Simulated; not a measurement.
# NaCdZr2F11, r2SCAN: a self-consistent calculation at fixed positions

Program: an electronic-structure code (development build), plane waves with its own PAW datasets. The cell is a known structure type with other elements put in, then strained and with its atoms displaced. It was generated, and needn't be a real material.

## Input

Lengths are in Å, energies in eV and positions fractional. Keys for the starting density, mixing and convergence are left out.

```yaml
crystal:
  lattice:
    - [4.695238, 3.556925, 0.188413]
    - [4.631166, -3.470661, 0.006684]
    - [3.374762, -0.155141, -7.422267]
  atoms:
    - { symbol: Na, position: [0.002135, 0.019604, 0.991796] }
    - { symbol: Cd, position: [0.983538, 0.003377, 0.505636] }
    - { symbol: Zr, position: [0.522773, 0.508927, 0.779762] }
    - { symbol: Zr, position: [0.518792, 0.487142, 0.237186] }
    - { symbol: F, position: [0.47363, 0.536511, 0.531665] }
    - { symbol: F, position: [0.316309, 0.638438, 0.003615] }
    - { symbol: F, position: [0.672909, 0.333753, 0.998779] }
    - { symbol: F, position: [0.214466, 0.257844, 0.333074] }
    - { symbol: F, position: [0.731069, 0.776777, 0.666214] }
    - { symbol: F, position: [0.314219, 0.227307, 0.866723] }
    - { symbol: F, position: [0.770084, 0.741798, 0.09135] }
    - { symbol: F, position: [0.193384, 0.804567, 0.721305] }
    - { symbol: F, position: [0.189103, 0.78852, 0.278471] }
    - { symbol: F, position: [0.749976, 0.215364, 0.324743] }
    - { symbol: F, position: [0.820755, 0.20195, 0.670648] }
kpoints:
  mp_grid: { grid: [3, 4, 3], shift: [0.5, 0.0, 0.0] }
magnetization:
  spin_polarized: false
scf:
  occupations: { method: fermi_dirac }
  lower_state_search: "off"
hamiltonian:
  pseudopotentials: { kind: paw }
  xc: r2scan
basis:
  ecutwfc: 500
```

## Result

- Free energy: -27072.7822 eV per cell, -1804.8521 eV per atom (its zero depends on the PAW datasets)
- Energy extrapolated to zero smearing: -27072.7822 eV per cell
- Valence electrons: 130
- k-points at the start of the run: 19
- Spin: not polarised

Electrons near each atom are the smooth valence density's integral over a sphere (radii in Å: Na 1.40, Cd 1.40, Zr 1.40, F 0.96). The spheres may overlap, only waves up to 11 Å⁻¹ are summed, and the values aren't ionic charges.

| Atom | Electrons |
|---|---|
| Na 1 | 8.30 |
| Cd 2 | 18.90 |
| Zr 3 | 9.96 |
| Zr 4 | 9.84 |
| F 5 | 6.74 |
| F 6 | 6.75 |
| F 7 | 6.79 |
| F 8 | 6.71 |
| F 9 | 6.77 |
| F 10 | 6.71 |
| F 11 | 6.69 |
| F 12 | 6.72 |
| F 13 | 6.69 |
| F 14 | 6.83 |
| F 15 | 6.78 |

Long-wave Fourier components of the smooth valence density, as its integral over the cell times exp(-iG·r), in electrons:

| h k l | d, Å | Re | Im |
|---|---|---|---|
| 0 0 1 | 7.484 | -5.69 | 3.59 |
| 1 0 0 | 5.532 | 1.73 | 3.25 |
| 0 1 0 | 5.333 | 2.06 | -0.75 |
| 0 1 1 | 5.080 | -19.0 | 5.27 |
| 1 0 1 | 4.993 | -16.8 | -5.07 |
| 1 1 1 | 4.580 | -9.81 | 1.72 |
| 1 1 0 | 4.283 | 57.0 | 2.36 |
| 1 0 -1 | 4.050 | -10.4 | -0.69 |
| 0 1 -1 | 3.856 | -9.69 | -0.88 |
| 0 0 2 | 3.742 | 4.04 | -1.24 |
| 1 1 2 | 3.614 | 10.9 | -0.03 |
| 0 1 2 | 3.579 | 39.0 | -1.33 |
| 1 -1 0 | 3.510 | 37.2 | 0.38 |
| 1 0 2 | 3.466 | 38.1 | 3.06 |

This state isn't known to be the ground state.
